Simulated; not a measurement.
# Co9Er3, PBE: a self-consistent calculation at fixed positions

Program: an electronic-structure code (development build), plane waves with its own PAW datasets. The cell is disordered. It was generated, and needn't be a real material.

## Input

Lengths are in Å, energies in eV and positions fractional. Keys for the starting density, mixing and convergence are left out.

```yaml
crystal:
  lattice:
    - [5.617504, -0.121023, -0.726771]
    - [-0.224411, 6.954135, -0.505696]
    - [-0.444672, 1.129527, 5.983872]
  atoms:
    - { symbol: Co, position: [0.263056, 0.899446, 0.481957] }
    - { symbol: Co, position: [0.298611, 0.95887, 0.867989] }
    - { symbol: Co, position: [0.992041, 0.301857, 0.777376] }
    - { symbol: Co, position: [0.153613, 0.5405, 0.50914] }
    - { symbol: Co, position: [0.010023, 0.707597, 0.979385] }
    - { symbol: Co, position: [0.415237, 0.288107, 0.37493] }
    - { symbol: Er, position: [0.791413, 0.989331, 0.53885] }
    - { symbol: Er, position: [0.833469, 0.360458, 0.178528] }
    - { symbol: Co, position: [0.549726, 0.238908, 0.783561] }
    - { symbol: Co, position: [0.504467, 0.653588, 0.769347] }
    - { symbol: Co, position: [0.030677, 0.024346, 0.113711] }
    - { symbol: Er, position: [0.493868, 0.686085, 0.230152] }
kpoints:
  mp_grid: { grid: [3, 3, 3], shift: [0.5, 0.0, 0.0] }
magnetization:
  spin_polarized: false
scf:
  occupations: { method: fermi_dirac }
  lower_state_search: "off"
hamiltonian:
  pseudopotentials: { kind: paw }
  xc: pbe
basis:
  ecutwfc: 420
```

## Result

- Free energy: -82383.0077 eV per cell, -6865.2506 eV per atom (its zero depends on the PAW datasets)
- Energy extrapolated to zero smearing: -82381.6730 eV per cell
- Valence electrons: 219
- k-points at the start of the run: 14
- Spin: not polarised

Electrons near each atom are the smooth valence density's integral over a sphere (radii in Å: Co 1.39, Er 1.40). The spheres may overlap, only waves up to 11 Å⁻¹ are summed, and the values aren't ionic charges.

| Atom | Electrons |
|---|---|
| Co 1 | 16.51 |
| Co 2 | 16.51 |
| Co 3 | 16.28 |
| Co 4 | 16.38 |
| Co 5 | 16.28 |
| Co 6 | 16.27 |
| Er 7 | 20.02 |
| Er 8 | 20.09 |
| Co 9 | 16.31 |
| Co 10 | 16.30 |
| Co 11 | 16.43 |
| Er 12 | 20.02 |

Long-wave Fourier components of the smooth valence density, as its integral over the cell times exp(-iG·r), in electrons:

| h k l | d, Å | Re | Im |
|---|---|---|---|
| 0 1 0 | 6.928 | 6.90 | 1.41 |
| 0 0 1 | 5.944 | -4.41 | 5.64 |
| 1 0 0 | 5.548 | 0.84 | -14.5 |
| 0 1 1 | 4.776 | 1.22 | 14.3 |
| 1 0 -1 | 4.528 | 13.6 | 14.9 |
| 1 -1 0 | 4.376 | -16.0 | 3.23 |
| 1 1 0 | 4.286 | 32.8 | -17.1 |
| 0 1 -1 | 4.286 | -7.03 | -6.37 |
| 1 -1 -1 | 3.978 | 2.28 | -13.5 |
| 1 0 1 | 3.706 | 23.4 | 5.75 |
| 1 1 -1 | 3.627 | 16.2 | -22.9 |
| 0 2 0 | 3.464 | -10.1 | 8.24 |
| 1 1 1 | 3.344 | 0.30 | -44.5 |
| 1 -1 1 | 3.197 | 0.27 | -37.1 |

This state isn't known to be the ground state.
